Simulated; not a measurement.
# O8P2H4Rb2, a composed functional: a self-consistent calculation at fixed positions

Program: an electronic-structure code (development build), plane waves with its own PAW datasets. The cell is disordered. It was generated, and needn't be a real material.

## Input

Lengths are in Å, energies in eV and positions fractional. Keys for the starting density, mixing and convergence are left out.

```yaml
crystal:
  lattice:
    - [6.403822, -0.555701, 0.655556]
    - [1.839818, 5.848394, 0.077926]
    - [-0.982386, -0.281325, 5.339942]
  atoms:
    - { symbol: O, position: [0.755244, 0.548536, 0.244152] }
    - { symbol: O, position: [0.83823, 0.251118, 0.99563] }
    - { symbol: O, position: [0.955469, 0.930088, 0.993923] }
    - { symbol: O, position: [0.436671, 0.81942, 0.145376] }
    - { symbol: P, position: [0.177112, 0.71734, 0.755005] }
    - { symbol: P, position: [0.988605, 0.525977, 0.982185] }
    - { symbol: H, position: [0.171745, 0.460974, 0.266057] }
    - { symbol: H, position: [0.408982, 0.242902, 0.485683] }
    - { symbol: H, position: [0.699186, 0.505237, 0.95065] }
    - { symbol: H, position: [0.649502, 0.942333, 0.199893] }
    - { symbol: Rb, position: [0.014744, 0.179242, 0.501499] }
    - { symbol: Rb, position: [0.600271, 0.849198, 0.664522] }
    - { symbol: O, position: [0.192897, 0.05924, 0.015883] }
    - { symbol: O, position: [0.201352, 0.706037, 0.208328] }
    - { symbol: O, position: [0.994694, 0.647789, 0.425989] }
    - { symbol: O, position: [0.438894, 0.467575, 0.918436] }
kpoints:
  mp_grid: { grid: [3, 3, 4], shift: [0.5, 0.0, 0.5] }
magnetization:
  spin_polarized: false
scf:
  occupations: { method: fermi_dirac }
  lower_state_search: "off"
hamiltonian:
  pseudopotentials: { kind: paw }
  xc: { exchange: r2scan, correlation: pbesol }
basis:
  ecutwfc: 500
```

## Result

- Free energy: -12680.0810 eV per cell, -792.5051 eV per atom (its zero depends on the PAW datasets)
- Energy extrapolated to zero smearing: -12679.9223 eV per cell
- Valence electrons: 80
- k-points at the start of the run: 18
- Spin: not polarised

Electrons near each atom are the smooth valence density's integral over a sphere (radii in Å: O 0.95, P 1.39, H 0.66, Rb 1.40). The spheres may overlap, only waves up to 11 Å⁻¹ are summed, and the values aren't ionic charges.

| Atom | Electrons |
|---|---|
| O 1 | 5.37 |
| O 2 | 5.37 |
| O 3 | 5.38 |
| O 4 | 5.27 |
| P 5 | 4.18 |
| P 6 | 4.37 |
| H 7 | 0.46 |
| H 8 | 0.49 |
| H 9 | 0.48 |
| H 10 | 0.42 |
| Rb 11 | 7.51 |
| Rb 12 | 7.51 |
| O 13 | 5.27 |
| O 14 | 5.37 |
| O 15 | 5.44 |
| O 16 | 5.32 |

Long-wave Fourier components of the smooth valence density, as its integral over the cell times exp(-iG·r), in electrons:

| h k l | d, Å | Re | Im |
|---|---|---|---|
| 1 0 0 | 6.298 | 12.9 | -2.07 |
| 0 1 0 | 5.968 | -1.16 | 12.7 |
| 0 0 1 | 5.405 | 14.5 | -6.71 |
| 1 1 0 | 4.877 | 6.08 | -9.73 |
| 1 0 -1 | 4.222 | -0.67 | 2.02 |
| 0 1 -1 | 4.169 | -4.33 | -6.08 |
| 1 0 1 | 3.991 | -3.79 | -7.57 |
| 1 -1 0 | 3.937 | -2.90 | 2.26 |
| 0 1 1 | 3.861 | 6.84 | 3.62 |
| 1 1 -1 | 3.830 | 19.0 | -2.54 |
| 1 1 1 | 3.443 | 8.61 | -2.99 |
| 1 -1 1 | 3.205 | -4.39 | 4.93 |
| 1 -1 -1 | 3.159 | 9.04 | -9.39 |
| 2 0 0 | 3.149 | 7.08 | 0.95 |

This state isn't known to be the ground state.
